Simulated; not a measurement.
# YbSe2Cd, PBE: a self-consistent calculation at fixed positions

Program: an electronic-structure code (development build), plane waves with its own PAW datasets. The cell is a known structure type with other elements put in, then strained and with its atoms displaced. It was generated, and needn't be a real material.

## Input

Lengths are in Å, energies in eV and positions fractional. Keys for the starting density, mixing and convergence are left out.

```yaml
crystal:
  lattice:
    - [3.992924, 0.001364, 0.003513]
    - [-1.995281, 3.454181, 0.001805]
    - [-1.990145, 1.157874, 6.739237]
  atoms:
    - { symbol: Yb, position: [0.07362, 0.981911, 0.997022] }
    - { symbol: Se, position: [0.288942, 0.763925, 0.733288] }
    - { symbol: Se, position: [0.776384, 0.285097, 0.214844] }
    - { symbol: Cd, position: [0.534879, 0.53152, 0.547835] }
kpoints:
  mp_grid: { grid: [5, 5, 3], shift: [0.0, 0.5, 0.5] }
magnetization:
  spin_polarized: false
scf:
  occupations: { method: gaussian, width: 0.0324 }
  lower_state_search: "off"
hamiltonian:
  pseudopotentials: { kind: paw }
  xc: pbe
basis:
  ecutwfc: 420
```

## Result

- Free energy: -32991.4199 eV per cell, -8247.8550 eV per atom (its zero depends on the PAW datasets)
- Energy extrapolated to zero smearing: -32991.4190 eV per cell
- Valence electrons: 76
- k-points at the start of the run: 38
- Spin: not polarised

Electrons near each atom are the smooth valence density's integral over a sphere (radii in Å: Yb 1.40, Se 1.40, Cd 1.40). The spheres may overlap, only waves up to 11 Å⁻¹ are summed, and the values aren't ionic charges.

| Atom | Electrons |
|---|---|
| Yb 1 | 22.23 |
| Se 2 | 15.24 |
| Se 3 | 15.15 |
| Cd 4 | 18.72 |

Long-wave Fourier components of the smooth valence density, as its integral over the cell times exp(-iG·r), in electrons:

| h k l | d, Å | Re | Im |
|---|---|---|---|
| 0 0 1 | 6.740 | 6.16 | 5.97 |
| 1 0 0 | 3.410 | 0.72 | -4.51 |
| 1 -1 -1 | 3.406 | 1.79 | -14.2 |
| 0 1 0 | 3.404 | 1.75 | 5.07 |
| 0 0 2 | 3.370 | 7.36 | -15.0 |
| 0 1 1 | 3.271 | 6.50 | -4.71 |
| 1 -1 0 | 3.271 | 5.74 | -8.59 |
| 1 0 -1 | 3.269 | 7.91 | 1.47 |
| 1 0 1 | 2.858 | 46.7 | -14.2 |
| 1 -1 -2 | 2.852 | 43.6 | -9.88 |
| 0 1 -1 | 2.850 | 48.7 | -3.71 |
| 0 1 2 | 2.629 | 5.51 | 10.9 |
| 1 -1 1 | 2.628 | -1.95 | -4.54 |
| 1 0 -2 | 2.625 | 0.65 | -11.1 |

This state isn't known to be the ground state.
